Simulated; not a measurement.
# P, r2SCAN: a self-consistent calculation at fixed positions

Program: an electronic-structure code (development build), plane waves with its own PAW datasets. The system is an isolated atom, molecule or cluster in a periodic box.

## Input

Lengths are in Å, energies in eV and positions fractional. Keys for the starting density, mixing and convergence are left out.

```yaml
crystal:
  lattice:
    - [9.637724, 0.0, 0.0]
    - [0.0, 9.637724, 0.0]
    - [0.0, 0.0, 9.637724]
  atoms:
    - { symbol: P, position: [0.5, 0.5, 0.5], spin: 3.0 }
kpoints:
  mp_grid: { grid: [1, 1, 1], shift: [0.0, 0.0, 0.0] }
magnetization:
  spin_polarized: true
scf:
  occupations: { method: gaussian, width: 0.0209 }
hamiltonian:
  pseudopotentials: { kind: paw }
  xc: r2scan
basis:
  ecutwfc: 500
```

## Result

- Free energy: -755.7784 eV per cell, -755.7784 eV per atom (its zero depends on the PAW datasets)
- Energy extrapolated to zero smearing: -755.7784 eV per cell
- Valence electrons: 5
- k-points at the start of the run: 1
- Spin: collinear
- Total spin moment of the cell: about 3.0 μB

Electrons near each atom are the smooth valence density's integral over a sphere (radii in Å: P 1.39). The spheres may overlap, only waves up to 11 Å⁻¹ are summed, and the values aren't ionic charges. The spin moments are the program's own, from other spheres that don't overlap.

| Atom | Electrons | Spin moment, μB |
|---|---|---|
| P 1 | 3.74 | 3.00 |

Long-wave Fourier components of the smooth valence density, as its integral over the cell times exp(-iG·r), in electrons:

| h k l | d, Å | Re | Im |
|---|---|---|---|
| 0 0 1 | 9.638 | -4.48 | 0.00 |
| 0 1 0 | 9.638 | -4.48 | 0.00 |
| 1 0 0 | 9.638 | -4.48 | 0.00 |
| 0 1 1 | 6.815 | 4.03 | 0.00 |
| 0 1 -1 | 6.815 | 4.03 | 0.00 |
| 1 0 1 | 6.815 | 4.03 | 0.00 |
| 1 0 -1 | 6.815 | 4.03 | 0.00 |
| 1 1 0 | 6.815 | 4.03 | 0.00 |
| 1 -1 0 | 6.815 | 4.03 | 0.00 |
| 1 1 1 | 5.564 | -3.62 | 0.00 |
| 1 1 -1 | 5.564 | -3.62 | 0.00 |
| 1 -1 1 | 5.564 | -3.62 | 0.00 |
| 1 -1 -1 | 5.564 | -3.62 | 0.00 |
| 0 0 2 | 4.819 | 3.25 | 0.00 |

This state isn't known to be the ground state.
